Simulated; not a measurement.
# Sn4Hf4, PBE: a self-consistent calculation at fixed positions

Program: an electronic-structure code (development build), plane waves with its own PAW datasets. The cell is strained, with displaced atoms. It was generated, and needn't be a real material.

## Input

Lengths are in Å, energies in eV and positions fractional. Keys for the starting density, mixing and convergence are left out.

```yaml
crystal:
  lattice:
    - [5.641915, 0.064385, -0.110173]
    - [0.064385, 5.811917, 0.01288]
    - [-0.110173, 0.01288, 5.58047]
  atoms:
    - { symbol: Sn, position: [0.856017, 0.812741, 0.844413] }
    - { symbol: Sn, position: [0.661778, 0.169847, 0.35628] }
    - { symbol: Sn, position: [0.334666, 0.627182, 0.155] }
    - { symbol: Sn, position: [0.135334, 0.329702, 0.664751] }
    - { symbol: Hf, position: [0.127298, 0.176377, 0.165622] }
    - { symbol: Hf, position: [0.378482, 0.841271, 0.696747] }
    - { symbol: Hf, position: [0.624635, 0.32521, 0.831327] }
    - { symbol: Hf, position: [0.838389, 0.629629, 0.317883] }
kpoints:
  mp_grid: { grid: [3, 3, 3], shift: [0.5, 0.5, 0.5] }
magnetization:
  spin_polarized: false
scf:
  occupations: { method: fermi_dirac, width: 0.0345 }
  lower_state_search: "off"
hamiltonian:
  pseudopotentials: { kind: paw }
  xc: pbe
basis:
  ecutwfc: 420
```

## Result

- Free energy: -86983.1646 eV per cell, -10872.8956 eV per atom (its zero depends on the PAW datasets)
- Energy extrapolated to zero smearing: -86983.1546 eV per cell
- Valence electrons: 160
- k-points at the start of the run: 14
- Spin: not polarised

Electrons near each atom are the smooth valence density's integral over a sphere (radii in Å: Sn 1.40, Hf 1.40). The spheres may overlap, only waves up to 11 Å⁻¹ are summed, and the values aren't ionic charges.

| Atom | Electrons |
|---|---|
| Sn 1 | 12.43 |
| Sn 2 | 12.45 |
| Sn 3 | 12.45 |
| Sn 4 | 12.44 |
| Hf 5 | 23.93 |
| Hf 6 | 23.88 |
| Hf 7 | 23.95 |
| Hf 8 | 23.94 |

Long-wave Fourier components of the smooth valence density, as its integral over the cell times exp(-iG·r), in electrons:

| h k l | d, Å | Re | Im |
|---|---|---|---|
| 0 1 0 | 5.811 | -7.22 | -6.37 |
| 1 0 0 | 5.638 | -1.84 | 3.63 |
| 0 0 1 | 5.577 | 5.66 | 1.89 |
| 1 1 0 | 4.093 | -3.57 | -19.3 |
| 1 0 -1 | 4.045 | -2.40 | 24.5 |
| 0 1 1 | 4.034 | -3.76 | -2.26 |
| 0 1 -1 | 4.013 | 3.52 | -18.9 |
| 1 -1 0 | 4.001 | -1.01 | -12.1 |
| 1 0 1 | 3.889 | 4.33 | -33.7 |
| 1 1 -1 | 3.340 | 19.2 | -15.6 |
| 1 -1 -1 | 3.301 | 15.9 | 22.3 |
| 1 1 1 | 3.261 | 12.5 | 21.7 |
| 1 -1 1 | 3.204 | 18.4 | -22.6 |
| 0 2 0 | 2.905 | -42.4 | -3.53 |

This state isn't known to be the ground state.
